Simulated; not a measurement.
# TmNi6Si6, a composed functional: a self-consistent calculation at fixed positions

Program: an electronic-structure code (development build), plane waves with its own PAW datasets. The cell is a crystal's, with a point defect. It was generated, and needn't be a real material.

## Input

Lengths are in Å, energies in eV and positions fractional. Keys for the starting density, mixing and convergence are left out.

```yaml
crystal:
  lattice:
    - [2.491803, 4.309895, -0.001296]
    - [-2.489145, 4.30836, 0.000386]
    - [-0.002631, -0.000821, 7.78232]
  atoms:
    - { symbol: Tm, position: [0.99243, 0.004349, 0.002415] }
    - { symbol: Ni, position: [0.503193, 0.496496, 0.251915] }
    - { symbol: Ni, position: [0.499927, 0.996559, 0.2413] }
    - { symbol: Ni, position: [0.997679, 0.507213, 0.258129] }
    - { symbol: Ni, position: [0.999821, 0.481536, 0.753823] }
    - { symbol: Ni, position: [0.498773, 0.997921, 0.753899] }
    - { symbol: Si, position: [0.505116, 0.497617, 0.751165] }
    - { symbol: Si, position: [0.335042, 0.338818, 0.494994] }
    - { symbol: Si, position: [0.653953, 0.671688, 0.500689] }
    - { symbol: Si, position: [0.325502, 0.337566, 0.994156] }
    - { symbol: Ni, position: [0.659087, 0.67103, 0.00138] }
    - { symbol: Si, position: [0.993733, 0.994324, 0.345179] }
    - { symbol: Si, position: [0.014101, 0.001417, 0.657519] }
kpoints:
  mp_grid: { grid: [4, 4, 3], shift: [0.0, 0.5, 0.0] }
magnetization:
  spin_polarized: false
scf:
  occupations: { method: fermi_dirac }
  lower_state_search: "off"
hamiltonian:
  pseudopotentials: { kind: paw }
  xc: { exchange: { rpw86: 0.8, slater: 0.2 }, correlation: pbe }
basis:
  ecutwfc: 420
```

## Result

- Free energy: -51784.1029 eV per cell, -3983.3925 eV per atom (its zero depends on the PAW datasets)
- Energy extrapolated to zero smearing: -51783.8276 eV per cell
- Valence electrons: 155
- k-points at the start of the run: 24
- Spin: not polarised

Electrons near each atom are the smooth valence density's integral over a sphere (radii in Å: Tm 1.40, Ni 1.38, Si 1.40). The spheres may overlap, only waves up to 11 Å⁻¹ are summed, and the values aren't ionic charges.

| Atom | Electrons |
|---|---|
| Tm 1 | 21.17 |
| Ni 2 | 18.14 |
| Ni 3 | 18.09 |
| Ni 4 | 18.11 |
| Ni 5 | 18.16 |
| Ni 6 | 18.16 |
| Si 7 | 3.94 |
| Si 8 | 3.60 |
| Si 9 | 3.59 |
| Si 10 | 3.69 |
| Ni 11 | 17.96 |
| Si 12 | 3.46 |
| Si 13 | 3.51 |

Long-wave Fourier components of the smooth valence density, as the integral over the cell of the density times exp(-iG·r), in electrons:

| h k l | d, Å | Re | Im |
|---|---|---|---|
| 0 0 1 | 7.782 | 32.4 | -14.3 |
| 1 0 0 | 4.314 | -6.47 | 12.4 |
| 0 1 0 | 4.311 | -5.31 | 10.6 |
| 1 1 0 | 4.309 | -32.1 | -13.5 |
| 0 0 2 | 3.891 | -40.0 | 1.23 |
| 1 0 -1 | 3.774 | 6.43 | -1.05 |
| 0 1 1 | 3.772 | 13.6 | 24.1 |
| 1 0 1 | 3.772 | 8.16 | 25.0 |
| 0 1 -1 | 3.771 | 8.80 | -2.06 |
| 1 1 -1 | 3.770 | 5.84 | 2.03 |
| 1 1 1 | 3.769 | 10.7 | -24.6 |
| 1 0 -2 | 2.890 | 20.1 | 8.63 |
| 0 1 2 | 2.889 | 21.4 | 7.76 |
| 1 0 2 | 2.888 | 20.5 | 12.8 |

This state isn't known to be the ground state. Spin polarisation was switched off, and a magnetic state may lie much lower.
